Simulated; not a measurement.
# SrF6Cr, PBE +U: a self-consistent calculation at fixed positions

Program: an electronic-structure code (development build), plane waves with its own PAW datasets. The cell is disordered. It was generated, and needn't be a real material.

## Input

Lengths are in Å, energies in eV and positions fractional. Keys for the starting density, mixing and convergence are left out.

```yaml
crystal:
  lattice:
    - [4.235492, -1.010658, 0.158581]
    - [0.552615, 4.459975, -0.143879]
    - [-0.406979, 0.86456, 5.828353]
  atoms:
    - { symbol: Sr, position: [0.823721, 0.563846, 0.711027] }
    - { symbol: F, position: [0.367458, 0.633325, 0.010231] }
    - { symbol: F, position: [0.596296, 0.13552, 0.409098] }
    - { symbol: F, position: [0.1739, 0.181758, 0.508557] }
    - { symbol: F, position: [0.923013, 0.430534, 0.268291] }
    - { symbol: F, position: [0.3715, 0.958648, 0.737384] }
    - { symbol: F, position: [0.749624, 0.860245, 0.253102] }
    - { symbol: Cr, position: [0.219127, 0.104859, 0.092603], spin: 3.0 }
kpoints:
  mp_grid: { grid: [4, 4, 3], shift: [0.5, 0.0, 0.5] }
magnetization:
  spin_polarized: true
scf:
  occupations: { method: fermi_dirac, width: 0.1346 }
hamiltonian:
  pseudopotentials: { kind: paw }
  xc: pbe
  hubbard:
    projectors: all-electron-ortho-atomic
    sites: [{ species: Cr, l: d, u_eff: 6.12 }]
basis:
  ecutwfc: 420
```

## Result

- Free energy: -11764.7783 eV per cell, -1470.5973 eV per atom (its zero depends on the PAW datasets)
- Energy extrapolated to zero smearing: -11764.7333 eV per cell
- Valence electrons: 66
- k-points at the start of the run: 24
- Spin: collinear
- Total spin moment of the cell: about 2.0 μB

Electrons near each atom are the smooth valence density's integral over a sphere (radii in Å: Sr 1.40, F 0.96, Cr 1.40). The spheres may overlap, only waves up to 11 Å⁻¹ are summed, and the values aren't ionic charges. The spin moments are the program's own, from other spheres that don't overlap.

| Atom | Electrons | Spin moment, μB |
|---|---|---|
| Sr 1 | 7.86 | 0.01 |
| F 2 | 6.66 | -0.07 |
| F 3 | 6.57 | -0.48 |
| F 4 | 6.56 | -0.48 |
| F 5 | 6.59 | -0.33 |
| F 6 | 6.63 | -0.27 |
| F 7 | 6.58 | -0.36 |
| Cr 8 | 12.41 | 3.51 |

Eigenvalues of the Hubbard occupation matrices (spin up; spin down):

- Cr 8 3d: 0.13 0.98 0.99 0.99 0.99; 0.01 0.02 0.03 0.04 0.05

Long-wave Fourier components of the smooth valence density, as its integral over the cell times exp(-iG·r), in electrons:

| h k l | d, Å | Re | Im |
|---|---|---|---|
| 0 0 1 | 5.865 | 1.28 | -9.66 |
| 0 1 0 | 4.446 | 9.60 | -6.12 |
| 1 0 0 | 4.324 | -0.33 | -7.12 |
| 0 1 1 | 3.725 | -8.62 | 4.09 |
| 1 0 -1 | 3.573 | -6.36 | -6.69 |
| 1 0 1 | 3.394 | 2.70 | -16.3 |
| 0 1 -1 | 3.386 | 4.82 | 11.2 |
| 1 -1 0 | 3.278 | 0.37 | -6.36 |
| 1 -1 -1 | 3.011 | -1.50 | 6.95 |
| 1 1 0 | 2.948 | -16.1 | -15.7 |
| 0 0 2 | 2.932 | -3.38 | -6.32 |
| 1 -1 1 | 2.732 | 11.2 | -1.73 |
| 1 1 1 | 2.665 | 11.7 | -1.87 |
| 1 1 -1 | 2.604 | 1.89 | -8.75 |

This state isn't known to be the ground state.
